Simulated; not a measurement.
# CdF6B3TlSn, r2SCAN: a self-consistent calculation at fixed positions

Program: an electronic-structure code (development build), plane waves with its own PAW datasets. The cell is a crystal's, with a point defect. It was generated, and needn't be a real material.

## Input

Lengths are in Å, energies in eV and positions fractional. Keys for the starting density, mixing and convergence are left out.

```yaml
crystal:
  lattice:
    - [4.201597, 2.537295, 3.52065]
    - [-4.083861, 2.640949, 3.300688]
    - [0.148635, -5.153785, 3.393168]
  atoms:
    - { symbol: Cd, position: [0.099716, 0.102344, 0.097026] }
    - { symbol: F, position: [0.274684, 0.194101, 0.676015] }
    - { symbol: F, position: [0.653685, 0.300055, 0.175285] }
    - { symbol: F, position: [0.173373, 0.654331, 0.314808] }
    - { symbol: F, position: [0.900399, 0.203187, 0.672868] }
    - { symbol: F, position: [0.694044, 0.882288, 0.209152] }
    - { symbol: F, position: [0.210349, 0.689523, 0.908912] }
    - { symbol: B, position: [0.085846, 0.127139, 0.588563] }
    - { symbol: B, position: [0.602468, 0.081785, 0.136917] }
    - { symbol: B, position: [0.122889, 0.576746, 0.081057] }
    - { symbol: Tl, position: [0.632546, 0.626334, 0.618837] }
    - { symbol: Sn, position: [0.581678, 0.097363, 0.506331] }
kpoints:
  mp_grid: { grid: [3, 3, 3], shift: [0.0, 0.0, 0.0] }
magnetization:
  spin_polarized: false
scf:
  occupations: { method: fermi_dirac }
  lower_state_search: "off"
hamiltonian:
  pseudopotentials: { kind: paw }
  xc: r2scan
total_charge: -2
basis:
  ecutwfc: 500
```

## Result

- Free energy: -31073.9983 eV per cell, -2589.4999 eV per atom (its zero depends on the PAW datasets)
- Energy extrapolated to zero smearing: -31073.9453 eV per cell
- Valence electrons: 100
- k-points at the start of the run: 14
- Spin: not polarised

Electrons near each atom are the smooth valence density's integral over a sphere (radii in Å: Cd 1.40, F 0.96, B 1.15, Tl 1.40, Sn 1.40). The spheres may overlap, only waves up to 11 Å⁻¹ are summed, and the values aren't ionic charges.

| Atom | Electrons |
|---|---|
| Cd 1 | 18.70 |
| F 2 | 6.94 |
| F 3 | 6.90 |
| F 4 | 6.76 |
| F 5 | 6.95 |
| F 6 | 6.89 |
| F 7 | 6.82 |
| B 8 | 5.24 |
| B 9 | 4.73 |
| B 10 | 3.64 |
| Tl 11 | 11.35 |
| Sn 12 | 12.46 |

Long-wave Fourier components of the smooth valence density, as its integral over the cell times exp(-iG·r), in electrons:

| h k l | d, Å | Re | Im |
|---|---|---|---|
| 0 0 1 | 6.151 | -1.97 | -7.22 |
| 1 0 0 | 6.037 | 1.59 | -1.33 |
| 0 1 0 | 5.854 | 18.9 | -14.2 |
| 0 1 -1 | 4.428 | 2.25 | 9.41 |
| 1 0 -1 | 4.332 | 18.7 | -11.5 |
| 1 0 1 | 4.285 | 20.0 | -19.4 |
| 1 1 0 | 4.271 | 5.80 | -4.97 |
| 1 -1 0 | 4.138 | 2.82 | 5.00 |
| 0 1 1 | 4.075 | 4.49 | -7.61 |
| 1 1 -1 | 3.626 | 0.28 | -3.31 |
| 1 -1 1 | 3.517 | 6.01 | 5.19 |
| 1 1 1 | 3.401 | 20.6 | -9.07 |
| 1 -1 -1 | 3.355 | 7.13 | -4.97 |
| 0 0 2 | 3.075 | -0.91 | -30.8 |

This state isn't known to be the ground state.
